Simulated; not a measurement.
# Mg3W2, PBE: a self-consistent calculation at fixed positions

Program: an electronic-structure code (development build), plane waves with its own PAW datasets. The cell is a known structure type with other elements put in, at an estimated volume. It was generated, and needn't be a real material.

## Input

Lengths are in Å, energies in eV and positions fractional. Keys for the starting density, mixing and convergence are left out.

```yaml
crystal:
  lattice:
    - [4.230016, 0.0, 0.0]
    - [-2.115008, 3.663303, 0.0]
    - [0.0, 0.0, 6.687525]
  atoms:
    - { symbol: Mg, position: [0.3333, 0.6667, 0.63] }
    - { symbol: Mg, position: [0.6667, 0.3333, 0.37] }
    - { symbol: W, position: [0.3333, 0.6667, 0.235] }
    - { symbol: W, position: [0.6667, 0.3333, 0.765] }
    - { symbol: Mg, position: [0.0, 0.0, 0.0] }
kpoints:
  mp_grid: { grid: [5, 5, 3], shift: [0.0, 0.0, 0.0] }
magnetization:
  spin_polarized: false
scf:
  occupations: { method: tetrahedron }
  lower_state_search: "off"
hamiltonian:
  pseudopotentials: { kind: paw }
  xc: pbe
basis:
  ecutwfc: 420
```

## Result

- Free energy: -26531.1921 eV per cell, -5306.2384 eV per atom (its zero depends on the PAW datasets)
- Valence electrons: 58
- k-points at the start of the run: 24
- Spin: not polarised

Electrons near each atom are the smooth valence density's integral over a sphere (radii in Å: Mg 1.40, W 1.40). The spheres may overlap, only waves up to 11 Å⁻¹ are summed, and the values aren't ionic charges.

| Atom | Electrons |
|---|---|
| Mg 1 | 9.43 |
| Mg 2 | 9.43 |
| W 3 | 12.24 |
| W 4 | 12.24 |
| Mg 5 | 9.09 |

Long-wave Fourier components of the smooth valence density, as its integral over the cell times exp(-iG·r), in electrons:

| h k l | d, Å | Re | Im |
|---|---|---|---|
| 0 0 1 | 6.688 | -1.12 | 0.00 |
| 0 1 0 | 3.663 | -8.85 | 0.00 |
| 1 0 0 | 3.663 | -8.85 | 0.00 |
| 1 -1 0 | 3.663 | -8.87 | 0.00 |
| 0 0 2 | 3.344 | -9.46 | 0.00 |
| 0 1 1 | 3.213 | 15.8 | 0.00 |
| 0 1 -1 | 3.213 | 7.33 | 0.00 |
| 1 0 1 | 3.213 | 7.33 | 0.00 |
| 1 0 -1 | 3.213 | 15.8 | 0.00 |
| 1 -1 1 | 3.213 | 15.8 | 0.00 |
| 1 -1 -1 | 3.213 | 7.34 | 0.00 |
| 0 1 2 | 2.470 | 25.3 | 0.00 |
| 0 1 -2 | 2.470 | -0.54 | 0.00 |
| 1 0 2 | 2.470 | -0.54 | 0.00 |

This state isn't known to be the ground state.
